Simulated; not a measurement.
# Re2O12Mn2Sr4, PBE +U: a self-consistent calculation at fixed positions

Program: an electronic-structure code (development build), plane waves with its own PAW datasets. The cell is a known structure type with other elements put in, at an estimated volume. It was generated, and needn't be a real material.

## Input

Lengths are in Å, energies in eV and positions fractional. Keys for the starting density, mixing and convergence are left out.

```yaml
crystal:
  lattice:
    - [5.48847335, 5.48847335, 0.0]
    - [-5.48847335, 5.48847335, 0.0]
    - [2.74423667, 2.74423667, -3.90305287]
  atoms:
    - { symbol: Re, position: [0.0, 0.0, 0.0] }
    - { symbol: Re, position: [0.5, 0.5, 0.0] }
    - { symbol: O, position: [0.2466, 0.0, 0.0] }
    - { symbol: O, position: [0.7466, 0.5, 0.0] }
    - { symbol: O, position: [0.0, 0.2466, 0.0] }
    - { symbol: O, position: [0.5, 0.7466, 0.0] }
    - { symbol: O, position: [0.2534, 0.5, 0.0] }
    - { symbol: O, position: [0.7534, 0.0, 0.0] }
    - { symbol: O, position: [0.0, 0.7534, 0.0] }
    - { symbol: O, position: [0.5, 0.2534, 0.0] }
    - { symbol: Mn, position: [0.0, 0.5, 0.0] }
    - { symbol: Mn, position: [0.5, 0.0, 0.0] }
    - { symbol: O, position: [0.2471, 0.0, 0.5058] }
    - { symbol: O, position: [0.7471, 0.5, 0.5058] }
    - { symbol: O, position: [0.2529, 0.5, 0.4942] }
    - { symbol: O, position: [0.7529, 0.0, 0.4942] }
    - { symbol: Sr, position: [0.0, 0.75, 0.5] }
    - { symbol: Sr, position: [0.5, 0.25, 0.5] }
    - { symbol: Sr, position: [0.0, 0.25, 0.5] }
    - { symbol: Sr, position: [0.5, 0.75, 0.5] }
kpoints:
  mp_grid: { grid: [3, 3, 5], shift: [0.5, 0.0, 0.5] }
magnetization:
  spin_polarized: true
scf:
  occupations: { method: cold, width: 0.1419 }
hamiltonian:
  pseudopotentials: { kind: paw }
  xc: pbe
  hubbard:
    projectors: atomic
    sites:
      - { species: Mn, l: d, u: 4.87, j: 0.89 }
      - { species: Re, l: d, u: 4.39, j: 0.5 }
basis:
  ecutwfc: 420
```

## Result

- Free energy: -50520.9392 eV per cell, -2526.0470 eV per atom (its zero depends on the PAW datasets)
- Energy extrapolated to zero smearing: -50520.9411 eV per cell
- Valence electrons: 172
- k-points at the start of the run: 16
- Spin: collinear
- Total spin moment of the cell: about 5.7 μB

Electrons near each atom are the smooth valence density's integral over a sphere (radii in Å: Re 1.40, O 0.95, Mn 1.40, Sr 1.40). The spheres may overlap, only waves up to 11 Å⁻¹ are summed, and the values aren't ionic charges. The spin moments are the program's own, from other spheres that don't overlap.

| Atom | Electrons | Spin moment, μB |
|---|---|---|
| Re 1 | 14.86 | -0.63 |
| Re 2 | 14.86 | -0.63 |
| O 3 | 5.78 | -0.01 |
| O 4 | 5.78 | -0.01 |
| O 5 | 5.78 | 0.00 |
| O 6 | 5.78 | 0.00 |
| O 7 | 5.78 | -0.01 |
| O 8 | 5.78 | -0.01 |
| O 9 | 5.78 | 0.00 |
| O 10 | 5.78 | 0.00 |
| Mn 11 | 15.25 | 3.57 |
| Mn 12 | 15.25 | 3.57 |
| O 13 | 5.78 | -0.02 |
| O 14 | 5.78 | -0.02 |
| O 15 | 5.78 | -0.02 |
| O 16 | 5.78 | -0.02 |
| Sr 17 | 8.07 | -0.01 |
| Sr 18 | 8.07 | -0.01 |
| Sr 19 | 8.07 | -0.01 |
| Sr 20 | 8.07 | -0.01 |

Long-wave Fourier components of the smooth valence density, as its integral over the cell times exp(-iG·r), in electrons:

| h k l | d, Å | Re | Im |
|---|---|---|---|
| 1 1 0 | 4.490 | -1.40 | 0.00 |
| 1 1 1 | 4.490 | -1.39 | 0.00 |
| 1 -1 0 | 4.490 | -1.40 | 0.00 |
| 1 -1 1 | 4.490 | -1.39 | 0.00 |
| 0 0 1 | 3.903 | 39.8 | 0.00 |
| 0 2 0 | 3.881 | 39.9 | 0.00 |
| 2 0 1 | 3.881 | 39.8 | 0.00 |
| 0 2 1 | 2.752 | 33.8 | 0.00 |
| 0 2 -1 | 2.752 | 33.8 | 0.00 |
| 2 0 0 | 2.752 | 33.8 | 0.00 |
| 2 0 2 | 2.752 | 33.8 | 0.00 |
| 2 2 1 | 2.744 | 33.7 | 0.00 |
| 2 -2 1 | 2.744 | 33.7 | 0.00 |
| 1 1 2 | 2.351 | -5.66 | 0.00 |

This state isn't known to be the ground state.
